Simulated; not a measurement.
# Au, PBE: a self-consistent calculation at fixed positions

Program: an electronic-structure code (development build), plane waves with its own PAW datasets. The system is an isolated atom, molecule or cluster in a periodic box.

## Input

Lengths are in Å, energies in eV and positions fractional. Keys for the starting density, mixing and convergence are left out.

```yaml
crystal:
  lattice:
    - [9.046723, 0.0, 0.0]
    - [0.0, 5.681491, 0.0]
    - [0.0, 0.0, 6.114472]
  atoms:
    - { symbol: Au, position: [0.255078, 0.419423, 0.291041] }
kpoints:
  mp_grid: { grid: [1, 1, 1], shift: [0.0, 0.0, 0.0] }
magnetization:
  spin_polarized: false
scf:
  occupations: { method: fermi_dirac }
  lower_state_search: "off"
hamiltonian:
  pseudopotentials: { kind: paw }
  xc: pbe
basis:
  ecutwfc: 420
```

## Result

- Free energy: -13146.4169 eV per cell, -13146.4169 eV per atom (its zero depends on the PAW datasets)
- Energy extrapolated to zero smearing: -13146.3474 eV per cell
- Valence electrons: 19
- k-points at the start of the run: 1
- Spin: not polarised

Electrons near each atom are the smooth valence density's integral over a sphere (radii in Å: Au 1.40). The spheres may overlap, only waves up to 11 Å⁻¹ are summed, and the values aren't ionic charges.

| Atom | Electrons |
|---|---|
| Au 1 | 17.53 |

Long-wave Fourier components of the smooth valence density, as its integral over the cell times exp(-iG·r), in electrons:

| h k l | d, Å | Re | Im |
|---|---|---|---|
| 1 0 0 | 9.047 | -0.57 | -17.9 |
| 0 0 1 | 6.114 | -4.26 | -16.2 |
| 0 1 0 | 5.681 | -14.3 | -7.94 |
| 1 0 1 | 5.066 | -15.2 | 4.52 |
| 1 0 -1 | 5.066 | 15.4 | 3.55 |
| 1 1 0 | 4.811 | -7.10 | 13.8 |
| 1 -1 0 | 4.811 | 7.96 | 13.3 |
| 2 0 0 | 4.523 | -15.2 | 0.97 |
| 0 1 1 | 4.162 | -3.59 | 14.1 |
| 0 1 -1 | 4.162 | 10.1 | -10.5 |
| 1 1 1 | 3.781 | 13.6 | 2.98 |
| 1 1 -1 | 3.781 | -10.3 | -9.27 |
| 1 -1 1 | 3.781 | 9.70 | -9.91 |
| 1 -1 -1 | 3.781 | -13.3 | 3.84 |

This state isn't known to be the ground state.
